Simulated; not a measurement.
# La2Fe2O6, a composed functional: a self-consistent calculation at fixed positions

Program: an electronic-structure code (development build), plane waves with its own PAW datasets. The cell is strained, with displaced atoms. It was generated, and needn't be a real material.

## Input

Lengths are in Å, energies in eV and positions fractional. Keys for the starting density, mixing and convergence are left out.

```yaml
crystal:
  lattice:
    - [2.660771, 1.612103, 4.580548]
    - [-2.727886, 1.358162, 4.71243]
    - [-0.253477, -3.191787, 4.725408]
  atoms:
    - { symbol: La, position: [0.226071, 0.268546, 0.263522] }
    - { symbol: La, position: [0.740937, 0.802203, 0.696682] }
    - { symbol: Fe, position: [0.984317, 0.952779, 0.038] }
    - { symbol: Fe, position: [0.518037, 0.507521, 0.505826] }
    - { symbol: O, position: [0.328338, 0.210463, 0.700548] }
    - { symbol: O, position: [0.71838, 0.30544, 0.21531] }
    - { symbol: O, position: [0.167486, 0.793317, 0.258485] }
    - { symbol: O, position: [0.664591, 0.830018, 0.256254] }
    - { symbol: O, position: [0.302819, 0.648077, 0.825335] }
    - { symbol: O, position: [0.785076, 0.290028, 0.659082] }
kpoints:
  mp_grid: { grid: [4, 4, 4], shift: [0.0, 0.0, 0.0] }
magnetization:
  spin_polarized: false
scf:
  occupations: { method: fermi_dirac }
  lower_state_search: "off"
hamiltonian:
  pseudopotentials: { kind: paw }
  xc: { exchange: { pbe: 0.27, b88: 0.73 }, correlation: vwn5 }
basis:
  ecutwfc: 420
```

## Result

- Free energy: -25156.2545 eV per cell, -2515.6254 eV per atom (its zero depends on the PAW datasets)
- Energy extrapolated to zero smearing: -25156.0935 eV per cell
- Valence electrons: 90
- k-points at the start of the run: 36
- Spin: not polarised

Electrons near each atom are the smooth valence density's integral over a sphere (radii in Å: La 1.40, Fe 1.40, O 0.95). The spheres may overlap, only waves up to 11 Å⁻¹ are summed, and the values aren't ionic charges.

| Atom | Electrons |
|---|---|
| La 1 | 8.39 |
| La 2 | 8.31 |
| Fe 3 | 17.31 |
| Fe 4 | 17.50 |
| O 5 | 5.74 |
| O 6 | 5.67 |
| O 7 | 5.94 |
| O 8 | 5.83 |
| O 9 | 5.76 |
| O 10 | 5.90 |

Long-wave Fourier components of the smooth valence density, as its integral over the cell times exp(-iG·r), in electrons:

| h k l | d, Å | Re | Im |
|---|---|---|---|
| 1 1 1 | 4.667 | 3.11 | 4.74 |
| 1 0 0 | 4.505 | -3.65 | 3.53 |
| 0 0 1 | 4.461 | -4.53 | -4.60 |
| 0 1 0 | 4.292 | -0.28 | 2.80 |
| 0 1 1 | 4.095 | 22.3 | 0.75 |
| 1 1 0 | 3.828 | 22.4 | 4.98 |
| 1 0 1 | 3.731 | 22.6 | -10.2 |
| 1 1 2 | 2.839 | 21.8 | -3.07 |
| 1 0 -1 | 2.804 | 19.5 | 2.13 |
| 1 2 1 | 2.789 | 20.0 | -0.41 |
| 2 1 1 | 2.766 | 20.7 | -3.39 |
| 1 -1 0 | 2.683 | 19.4 | -1.72 |
| 0 1 -1 | 2.587 | 15.5 | 10.7 |
| 1 2 2 | 2.486 | 1.70 | 4.91 |

This state isn't known to be the ground state.
